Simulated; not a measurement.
# Ca2Te2, r2SCAN with spin-orbit coupling: a self-consistent calculation at fixed positions

Program: an electronic-structure code (development build), plane waves with its own PAW datasets. The cell is strained, with displaced atoms. It was generated, and needn't be a real material.

## Input

Lengths are in Å, energies in eV and positions fractional. Keys for the starting density, mixing and convergence are left out.

```yaml
crystal:
  lattice:
    - [-6.416446, 3.222531, 3.191392]
    - [3.208966, -0.00617, 3.199048]
    - [3.198734, 3.199491, 0.004062]
  atoms:
    - { symbol: Ca, position: [0.016207, 0.02333, 0.015513] }
    - { symbol: Ca, position: [0.497454, 0.46496, 0.521507] }
    - { symbol: Te, position: [0.253429, 0.75008, 0.744597] }
    - { symbol: Te, position: [0.739798, 0.266584, 0.220783] }
kpoints:
  mp_grid: { grid: [3, 5, 5], shift: [0.0, 0.5, 0.0] }
magnetization:
  noncollinear: true
  spin_orbit: true
scf:
  occupations: { method: gaussian, width: 0.1658 }
hamiltonian:
  pseudopotentials: { kind: paw_fr }
  xc: r2scan
basis:
  ecutwfc: 500
```

## Result

- Free energy: -17616.5688 eV per cell, -4404.1422 eV per atom (its zero depends on the PAW datasets)
- Energy extrapolated to zero smearing: -17616.5688 eV per cell
- Valence electrons: 52
- k-points at the start of the run: 38
- Spin: spinor wavefunctions, with every site's spin moment under 0.01 μB

Electrons near each atom are the smooth valence density's integral over a sphere (radii in Å: Ca 1.40, Te 1.40). The spheres may overlap, only waves up to 11 Å⁻¹ are summed, and the values aren't ionic charges.

| Atom | Electrons |
|---|---|
| Ca 1 | 8.33 |
| Ca 2 | 8.37 |
| Te 3 | 14.29 |
| Te 4 | 14.25 |

Long-wave Fourier components of the smooth valence density, as the integral over the cell of the density times exp(-iG·r), in electrons:

| h k l | d, Å | Re | Im |
|---|---|---|---|
| 1 0 0 | 7.405 | -1.31 | -1.01 |
| 1 -1 -1 | 3.863 | 0.39 | 1.40 |
| 0 0 1 | 3.860 | 1.72 | 0.45 |
| 0 1 0 | 3.860 | -1.12 | -2.37 |
| 1 -1 0 | 3.705 | -9.32 | -2.68 |
| 2 0 0 | 3.703 | -9.37 | -2.07 |
| 0 1 1 | 3.696 | -9.49 | -2.29 |
| 1 0 -1 | 3.690 | -9.28 | 2.91 |
| 1 0 1 | 3.207 | 31.2 | 0.72 |
| 2 -1 -1 | 3.206 | 31.6 | -0.35 |
| 1 1 0 | 3.196 | 31.3 | -0.68 |
| 2 -1 0 | 2.949 | 2.61 | 0.99 |
| 1 1 1 | 2.938 | 0.90 | -2.33 |
| 2 0 -1 | 2.933 | 0.23 | -1.51 |

This state isn't known to be the ground state.
